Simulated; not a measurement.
# Cl2N2Ti2, r2SCAN: a self-consistent calculation at fixed positions

Program: an electronic-structure code (development build), plane waves with its own PAW datasets. The cell is disordered. It was generated, and needn't be a real material.

## Input

Lengths are in Å, energies in eV and positions fractional. Keys for the starting density, mixing and convergence are left out.

```yaml
crystal:
  lattice:
    - [4.911731, -1.47822, 0.512241]
    - [-0.252208, 4.481735, 0.028351]
    - [-0.559149, 0.783921, 4.615533]
  atoms:
    - { symbol: Cl, position: [0.850653, 0.279367, 0.425534] }
    - { symbol: Cl, position: [0.628676, 0.986761, 0.932878] }
    - { symbol: "N", position: [0.490576, 0.606438, 0.606108] }
    - { symbol: "N", position: [0.31903, 0.137933, 0.685131] }
    - { symbol: Ti, position: [0.368681, 0.330246, 0.161788] }
    - { symbol: Ti, position: [0.944222, 0.628192, 0.867954] }
kpoints:
  mp_grid: { grid: [4, 4, 4], shift: [0.5, 0.5, 0.5] }
magnetization:
  spin_polarized: false
scf:
  occupations: { method: fermi_dirac }
  lower_state_search: "off"
hamiltonian:
  pseudopotentials: { kind: paw }
  xc: r2scan
basis:
  ecutwfc: 500
```

## Result

- Free energy: -7941.4066 eV per cell, -1323.5678 eV per atom (its zero depends on the PAW datasets)
- Energy extrapolated to zero smearing: -7941.3126 eV per cell
- Valence electrons: 48
- k-points at the start of the run: 32
- Spin: not polarised

Electrons near each atom are the smooth valence density's integral over a sphere (radii in Å: Cl 1.28, N 1.02, Ti 1.40). The spheres may overlap, only waves up to 11 Å⁻¹ are summed, and the values aren't ionic charges.

| Atom | Electrons |
|---|---|
| Cl 1 | 6.23 |
| Cl 2 | 6.28 |
| N 3 | 4.39 |
| N 4 | 4.49 |
| Ti 5 | 10.41 |
| Ti 6 | 10.41 |

Long-wave Fourier components of the smooth valence density, as its integral over the cell times exp(-iG·r), in electrons:

| h k l | d, Å | Re | Im |
|---|---|---|---|
| 1 0 0 | 4.849 | -4.19 | 0.33 |
| 0 0 1 | 4.639 | 6.17 | 5.24 |
| 0 1 0 | 4.163 | -7.14 | -6.31 |
| 1 -1 0 | 3.859 | 2.45 | -5.12 |
| 0 1 1 | 3.394 | -10.9 | 4.95 |
| 1 0 -1 | 3.357 | 4.31 | -4.05 |
| 1 0 1 | 3.347 | -2.30 | 4.15 |
| 1 -1 -1 | 3.228 | -4.52 | -0.07 |
| 0 1 -1 | 2.869 | 8.98 | 1.36 |
| 1 -1 1 | 2.760 | 4.25 | -8.89 |
| 1 1 0 | 2.739 | -8.75 | 6.35 |
| 2 -1 0 | 2.487 | -12.6 | -14.9 |
| 1 1 1 | 2.479 | -5.50 | 4.71 |
| 2 0 0 | 2.425 | 4.01 | 12.0 |

This state isn't known to be the ground state.
